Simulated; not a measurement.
# Pt4As8, r2SCAN: a self-consistent calculation at fixed positions

Program: an electronic-structure code (development build), plane waves with its own PAW datasets. The cell matches entry 5910039 of the Crystallography Open Database, at 0.983 times its volume per atom.

## Input

Lengths are in Å, energies in eV and positions fractional. Keys for the starting density, mixing and convergence are left out.

```yaml
crystal:
  lattice:
    - [5.9156629, 0.0, 0.0]
    - [0.0, 5.9156629, 0.0]
    - [0.0, 0.0, 5.9156629]
  atoms:
    - { symbol: Pt, position: [0.0, 0.0, 0.0] }
    - { symbol: Pt, position: [0.5, 0.0, 0.5] }
    - { symbol: Pt, position: [0.5, 0.5, 0.0] }
    - { symbol: Pt, position: [0.0, 0.5, 0.5] }
    - { symbol: As, position: [0.39, 0.39, 0.39] }
    - { symbol: As, position: [0.11, 0.61, 0.89] }
    - { symbol: As, position: [0.89, 0.11, 0.61] }
    - { symbol: As, position: [0.61, 0.89, 0.11] }
    - { symbol: As, position: [0.61, 0.61, 0.61] }
    - { symbol: As, position: [0.89, 0.39, 0.11] }
    - { symbol: As, position: [0.11, 0.89, 0.39] }
    - { symbol: As, position: [0.39, 0.11, 0.89] }
kpoints:
  mp_grid: { grid: [3, 3, 3], shift: [0.5, 0.5, 0.5] }
magnetization:
  spin_polarized: false
scf:
  occupations: { method: fermi_dirac }
  lower_state_search: "off"
hamiltonian:
  pseudopotentials: { kind: paw }
  xc: r2scan
basis:
  ecutwfc: 500
```

## Result

- Free energy: -89070.2360 eV per cell, -7422.5197 eV per atom (its zero depends on the PAW datasets)
- Energy extrapolated to zero smearing: -89070.2344 eV per cell
- Valence electrons: 192
- k-points at the start of the run: 4
- Spin: not polarised

Electrons near each atom are the smooth valence density's integral over a sphere (radii in Å: Pt 1.40, As 1.40). The spheres may overlap, only waves up to 11 Å⁻¹ are summed, and the values aren't ionic charges.

| Atom | Electrons |
|---|---|
| Pt 1 | 17.34 |
| Pt 2 | 17.34 |
| Pt 3 | 17.34 |
| Pt 4 | 17.34 |
| As 5 | 14.46 |
| As 6 | 14.46 |
| As 7 | 14.46 |
| As 8 | 14.46 |
| As 9 | 14.46 |
| As 10 | 14.46 |
| As 11 | 14.46 |
| As 12 | 14.46 |

Long-wave Fourier components of the smooth valence density, as its integral over the cell times exp(-iG·r), in electrons:

| h k l | d, Å | Re | Im |
|---|---|---|---|
| 1 1 1 | 3.415 | 8.65 | 0.00 |
| 1 1 -1 | 3.415 | 8.65 | 0.00 |
| 1 -1 1 | 3.415 | 8.65 | 0.00 |
| 1 -1 -1 | 3.415 | 8.65 | 0.00 |
| 0 0 2 | 2.958 | 57.8 | 0.00 |
| 0 2 0 | 2.958 | 57.8 | 0.00 |
| 2 0 0 | 2.958 | 57.8 | 0.00 |
| 0 2 1 | 2.646 | 46.0 | 0.00 |
| 0 2 -1 | 2.646 | -46.0 | 0.00 |
| 1 0 2 | 2.646 | 46.0 | 0.00 |
| 1 0 -2 | 2.646 | -46.0 | 0.00 |
| 2 1 0 | 2.646 | 46.0 | 0.00 |
| 2 -1 0 | 2.646 | -46.0 | 0.00 |
| 1 1 2 | 2.415 | -33.0 | 0.00 |

This state isn't known to be the ground state.
